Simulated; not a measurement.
# Pd2Be4, RPBE: a self-consistent calculation at fixed positions

Program: an electronic-structure code (development build), plane waves with its own PAW datasets. The cell is a known structure type with other elements put in, at an estimated volume. It was generated, and needn't be a real material.

## Input

Lengths are in Å, energies in eV and positions fractional. Keys for the starting density, mixing and convergence are left out.

```yaml
crystal:
  lattice:
    - [0.0, 2.93706462, 2.93706462]
    - [2.93706462, 0.0, 2.93706462]
    - [2.93706462, 2.93706462, 0.0]
  atoms:
    - { symbol: Pd, position: [0.0, 0.0, 0.0] }
    - { symbol: Pd, position: [0.25, 0.25, 0.25] }
    - { symbol: Be, position: [0.625, 0.625, 0.625] }
    - { symbol: Be, position: [0.125, 0.625, 0.625] }
    - { symbol: Be, position: [0.625, 0.625, 0.125] }
    - { symbol: Be, position: [0.625, 0.125, 0.625] }
kpoints:
  mp_grid: { grid: [5, 5, 5], shift: [0.0, 0.0, 0.0] }
magnetization:
  spin_polarized: false
scf:
  occupations: { method: fermi_dirac }
  lower_state_search: "off"
hamiltonian:
  pseudopotentials: { kind: paw }
  xc: rpbe
basis:
  ecutwfc: 420
```

## Result

- Free energy: -14336.8087 eV per cell, -2389.4681 eV per atom (its zero depends on the PAW datasets)
- Energy extrapolated to zero smearing: -14336.7845 eV per cell
- Valence electrons: 44
- k-points at the start of the run: 10
- Spin: not polarised

Electrons near each atom are the smooth valence density's integral over a sphere (radii in Å: Pd 1.40, Be 1.31). The spheres may overlap, only waves up to 11 Å⁻¹ are summed, and the values aren't ionic charges.

| Atom | Electrons |
|---|---|
| Pd 1 | 17.96 |
| Pd 2 | 17.96 |
| Be 3 | 2.85 |
| Be 4 | 2.85 |
| Be 5 | 2.85 |
| Be 6 | 2.85 |

Long-wave Fourier components of the smooth valence density, as its integral over the cell times exp(-iG·r), in electrons:

| h k l | d, Å | Re | Im |
|---|---|---|---|
| 0 1 0 | 3.391 | 11.5 | -11.5 |
| 1 0 0 | 3.391 | 11.5 | -11.5 |
| 0 0 1 | 3.391 | 11.5 | -11.5 |
| 1 1 1 | 3.391 | 11.5 | 11.5 |
| 0 1 -1 | 2.077 | 15.6 | 0.00 |
| 1 0 -1 | 2.077 | 15.6 | 0.00 |
| 1 1 2 | 2.077 | 15.6 | 0.00 |
| 1 2 1 | 2.077 | 15.6 | 0.00 |
| 1 -1 0 | 2.077 | 15.6 | 0.00 |
| 2 1 1 | 2.077 | 15.6 | 0.00 |
| 1 1 -1 | 1.771 | 5.95 | -5.95 |
| 0 1 2 | 1.771 | 5.95 | 5.95 |
| 0 2 1 | 1.771 | 5.95 | 5.95 |
| 1 0 2 | 1.771 | 5.95 | 5.95 |

This state isn't known to be the ground state.
